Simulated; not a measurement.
# Li4C3B4Y3, a composed functional: a self-consistent calculation at fixed positions

Program: an electronic-structure code (development build), plane waves with its own PAW datasets. The cell is a crystal's, with a point defect. It was generated, and needn't be a real material.

## Input

Lengths are in Å, energies in eV and positions fractional. Keys for the starting density, mixing and convergence are left out.

```yaml
crystal:
  lattice:
    - [-0.068108, 3.483363, -0.049853]
    - [3.555164, -0.068108, -0.002057]
    - [1.75094, 1.887229, -12.818685]
  atoms:
    - { symbol: Li, position: [0.111413, 0.583766, 0.807717] }
    - { symbol: Li, position: [0.592465, 0.104987, 0.801749] }
    - { symbol: Li, position: [0.881805, 0.386578, 0.205773] }
    - { symbol: Li, position: [0.43265, 0.877246, 0.201335] }
    - { symbol: C, position: [0.126793, 0.139797, 0.714221] }
    - { symbol: B, position: [0.886389, 0.86951, 0.283179] }
    - { symbol: B, position: [0.582281, 0.544454, 0.875336] }
    - { symbol: B, position: [0.453091, 0.450241, 0.126294] }
    - { symbol: "Y", position: [0.966179, 0.034592, 0.002751] }
    - { symbol: C, position: [0.194721, 0.185862, 0.593718] }
    - { symbol: C, position: [0.749991, 0.800731, 0.405298] }
    - { symbol: B, position: [0.487393, 0.496484, 0.007113] }
    - { symbol: "Y", position: [0.325756, 0.24747, 0.409726] }
    - { symbol: "Y", position: [0.696803, 0.703572, 0.597946] }
kpoints:
  mp_grid: { grid: [5, 5, 2], shift: [0.5, 0.5, 0.5] }
magnetization:
  spin_polarized: false
scf:
  occupations: { method: fermi_dirac }
  lower_state_search: "off"
hamiltonian:
  pseudopotentials: { kind: paw }
  xc: { exchange: r2scan, correlation: pbesol }
total_charge: -1
basis:
  ecutwfc: 500
```

## Result

- Free energy: -13797.4199 eV per cell, -985.5300 eV per atom (its zero depends on the PAW datasets)
- Energy extrapolated to zero smearing: -13797.3614 eV per cell
- Valence electrons: 70
- k-points at the start of the run: 25
- Spin: not polarised

Electrons near each atom are the smooth valence density's integral over a sphere (radii in Å: Li 1.40, C 1.06, B 1.15, Y 1.40). The spheres may overlap, only waves up to 11 Å⁻¹ are summed, and the values aren't ionic charges.

| Atom | Electrons |
|---|---|
| Li 1 | 3.84 |
| Li 2 | 3.85 |
| Li 3 | 3.87 |
| Li 4 | 3.89 |
| C 5 | 3.83 |
| B 6 | 3.06 |
| B 7 | 3.01 |
| B 8 | 3.16 |
| Y 9 | 9.10 |
| C 10 | 4.03 |
| C 11 | 4.01 |
| B 12 | 3.49 |
| Y 13 | 9.21 |
| Y 14 | 9.09 |

Long-wave Fourier components of the smooth valence density, as its integral over the cell times exp(-iG·r), in electrons:

| h k l | d, Å | Re | Im |
|---|---|---|---|
| 0 0 1 | 12.789 | -4.22 | 0.95 |
| 0 0 2 | 6.394 | 7.13 | -0.91 |
| 0 0 3 | 4.263 | 5.86 | -1.03 |
| 0 1 1 | 3.520 | -0.28 | -1.42 |
| 0 1 0 | 3.518 | 3.74 | -2.59 |
| 1 0 1 | 3.462 | 3.71 | 3.12 |
| 1 0 0 | 3.436 | -0.36 | 1.63 |
| 0 1 2 | 3.282 | 5.63 | -0.05 |
| 0 1 -1 | 3.277 | 1.55 | -0.35 |
| 1 0 2 | 3.255 | 3.24 | -0.28 |
| 0 0 4 | 3.197 | -2.45 | 0.69 |
| 1 0 -1 | 3.191 | 4.46 | -0.33 |
| 0 1 3 | 2.921 | -1.32 | -2.90 |
| 1 0 3 | 2.916 | -0.94 | 2.15 |

This state isn't known to be the ground state.
